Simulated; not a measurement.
# OS2La2Cu2, r2SCAN +U with spin-orbit coupling: a self-consistent calculation at fixed positions

Program: an electronic-structure code (development build), plane waves with its own PAW datasets. The cell is a crystal's, with a point defect. It was generated, and needn't be a real material.

## Input

Lengths are in Å, energies in eV and positions fractional. Keys for the starting density, mixing and convergence are left out.

```yaml
crystal:
  lattice:
    - [3.978198, -0.033372, -0.060816]
    - [-0.033372, 3.985538, 0.028713]
    - [-0.129621, 0.061198, 8.513977]
  atoms:
    - { symbol: O, position: [0.251451, 0.739218, 0.99881] }
    - { symbol: S, position: [0.262715, 0.240498, 0.66567] }
    - { symbol: S, position: [0.754264, 0.756717, 0.340003] }
    - { symbol: La, position: [0.245217, 0.276019, 0.152245] }
    - { symbol: La, position: [0.741296, 0.741901, 0.855039] }
    - { symbol: Cu, position: [0.238911, 0.752738, 0.506076], spin: 1, spin_axis: [0.99985, -0.00839, -0.01528] }
    - { symbol: Cu, position: [0.762699, 0.259285, 0.494663], spin: 1, spin_axis: [0.99985, -0.00839, -0.01528] }
kpoints:
  mp_grid: { grid: [5, 5, 2], shift: [0.0, 0.5, 0.0] }
magnetization:
  noncollinear: true
  spin_orbit: true
scf:
  occupations: { method: fermi_dirac, width: 0.0357 }
hamiltonian:
  pseudopotentials: { kind: paw_fr }
  xc: r2scan
  hubbard:
    projectors: all-electron-ortho-atomic
    sites: [{ species: Cu, l: d, u: 6.02, j: 0.59 }]
total_charge: -2
basis:
  ecutwfc: 500
```

## Result

- Free energy: -28121.8768 eV per cell, -4017.4110 eV per atom (its zero depends on the PAW datasets)
- Energy extrapolated to zero smearing: -28121.8653 eV per cell
- Valence electrons: 80
- k-points at the start of the run: 50
- Spin: spinor wavefunctions
- Total spin moment of the cell: about (0.1, 0.0, 0.0) μB

Electrons near each atom are the smooth valence density's integral over a sphere (radii in Å: O 0.95, S 1.32, La 1.40, Cu 1.40). The spheres may overlap, only waves up to 11 Å⁻¹ are summed, and the values aren't ionic charges. The spin moments are the program's own, under a smooth weight round each atom that overlaps its neighbours', so an atom can show some of a neighbour's spin and they needn't add up to the total.

| Atom | Electrons | Spin moment (x, y, z), μB |
|---|---|---|
| O 1 | 5.80 | 0.01, 0.00, 0.00 |
| S 2 | 5.56 | 0.01, 0.00, 0.00 |
| S 3 | 5.58 | 0.01, 0.00, 0.00 |
| La 4 | 8.48 | 0.02, 0.00, 0.00 |
| La 5 | 8.48 | 0.01, 0.00, 0.00 |
| Cu 6 | 18.74 | 0.01, 0.00, 0.00 |
| Cu 7 | 18.75 | 0.01, 0.00, 0.00 |

Eigenvalues of the Hubbard occupation matrices (spin and orbital together):

- Cu 6 3d: 0.98 0.99 0.99 0.99 0.99 0.99 0.99 0.99 0.99 0.99
- Cu 7 3d: 0.99 0.99 0.99 0.99 0.99 0.99 0.99 0.99 0.99 0.99

Long-wave Fourier components of the smooth valence density, as its integral over the cell times exp(-iG·r), in electrons:

| h k l | d, Å | Re | Im |
|---|---|---|---|
| 0 0 1 | 8.510 | -25.0 | -0.04 |
| 0 0 2 | 4.255 | 30.9 | 0.22 |
| 0 1 0 | 3.985 | -1.93 | 4.99 |
| 1 0 0 | 3.976 | 2.01 | -4.89 |
| 1 0 -1 | 3.645 | -0.89 | -4.02 |
| 0 1 1 | 3.628 | -4.30 | 5.51 |
| 0 1 -1 | 3.590 | 3.17 | 4.25 |
| 1 0 1 | 3.561 | -3.79 | -5.33 |
| 1 0 -2 | 2.950 | 16.2 | -3.83 |
| 0 1 2 | 2.929 | -10.6 | 5.18 |
| 0 1 -2 | 2.889 | 8.76 | 4.52 |
| 1 0 2 | 2.862 | -11.2 | -3.90 |
| 1 -1 0 | 2.838 | -21.0 | -0.19 |
| 0 0 3 | 2.837 | -26.0 | 0.50 |

This state isn't known to be the ground state.
